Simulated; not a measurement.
# PBO4, a composed functional: a self-consistent calculation at fixed positions

Program: an electronic-structure code (development build), plane waves with its own PAW datasets. The cell is strained, with displaced atoms. It was generated, and needn't be a real material.

## Input

Lengths are in Å, energies in eV and positions fractional. Keys for the starting density, mixing and convergence are left out.

```yaml
crystal:
  lattice:
    - [0.009629, 4.393866, -0.000714]
    - [4.369466, 0.009629, -0.0194]
    - [2.204416, 2.202294, -3.330485]
  atoms:
    - { symbol: P, position: [0.99047, 0.990754, 0.999419] }
    - { symbol: B, position: [0.742954, 0.255825, 0.48673] }
    - { symbol: O, position: [0.399202, 0.259633, 0.750249] }
    - { symbol: O, position: [0.725852, 0.13135, 0.265971] }
    - { symbol: O, position: [0.866899, 0.990854, 0.74937] }
    - { symbol: O, position: [0.000938, 0.6105, 0.261994] }
kpoints:
  mp_grid: { grid: [5, 5, 5], shift: [0.0, 0.0, 0.0] }
magnetization:
  spin_polarized: false
scf:
  occupations: { method: tetrahedron }
  lower_state_search: "off"
hamiltonian:
  pseudopotentials: { kind: paw }
  xc:
    exchange: { pbe: { weight: 1.0, kappa: 0.705, mu: 0.1607 } }
    correlation: pbesol
basis:
  ecutwfc: 420
```

## Result

- Free energy: -3159.5619 eV per cell, -526.5936 eV per atom (its zero depends on the PAW datasets)
- Valence electrons: 32
- k-points at the start of the run: 63
- Spin: not polarised

Electrons near each atom are the smooth valence density's integral over a sphere (radii in Å: P 1.39, B 1.15, O 0.95). The spheres may overlap, only waves up to 11 Å⁻¹ are summed, and the values aren't ionic charges.

| Atom | Electrons |
|---|---|
| P 1 | 9.39 |
| B 2 | 5.41 |
| O 3 | 5.99 |
| O 4 | 6.02 |
| O 5 | 6.04 |
| O 6 | 6.06 |

Long-wave Fourier components of the smooth valence density, as its integral over the cell times exp(-iG·r), in electrons:

| h k l | d, Å | Re | Im |
|---|---|---|---|
| 0 1 1 | 3.665 | 6.17 | 6.80 |
| 1 0 1 | 3.665 | 6.09 | -6.68 |
| 1 0 0 | 3.664 | 5.54 | 7.18 |
| 0 1 0 | 3.635 | 6.21 | -6.42 |
| 0 0 1 | 3.320 | -0.29 | -0.05 |
| 1 1 1 | 3.105 | -0.53 | 0.55 |
| 1 -1 0 | 3.091 | -0.71 | -0.78 |
| 1 1 2 | 2.275 | 0.58 | -10.6 |
| 1 -1 -1 | 2.269 | 1.85 | -10.6 |
| 1 1 0 | 2.260 | 1.09 | 11.0 |
| 1 -1 1 | 2.256 | 1.69 | 10.6 |
| 2 0 1 | 2.197 | -6.48 | 0.84 |
| 0 2 1 | 2.185 | -6.40 | 0.37 |
| 0 1 2 | 1.982 | -2.04 | 2.81 |

This state isn't known to be the ground state.
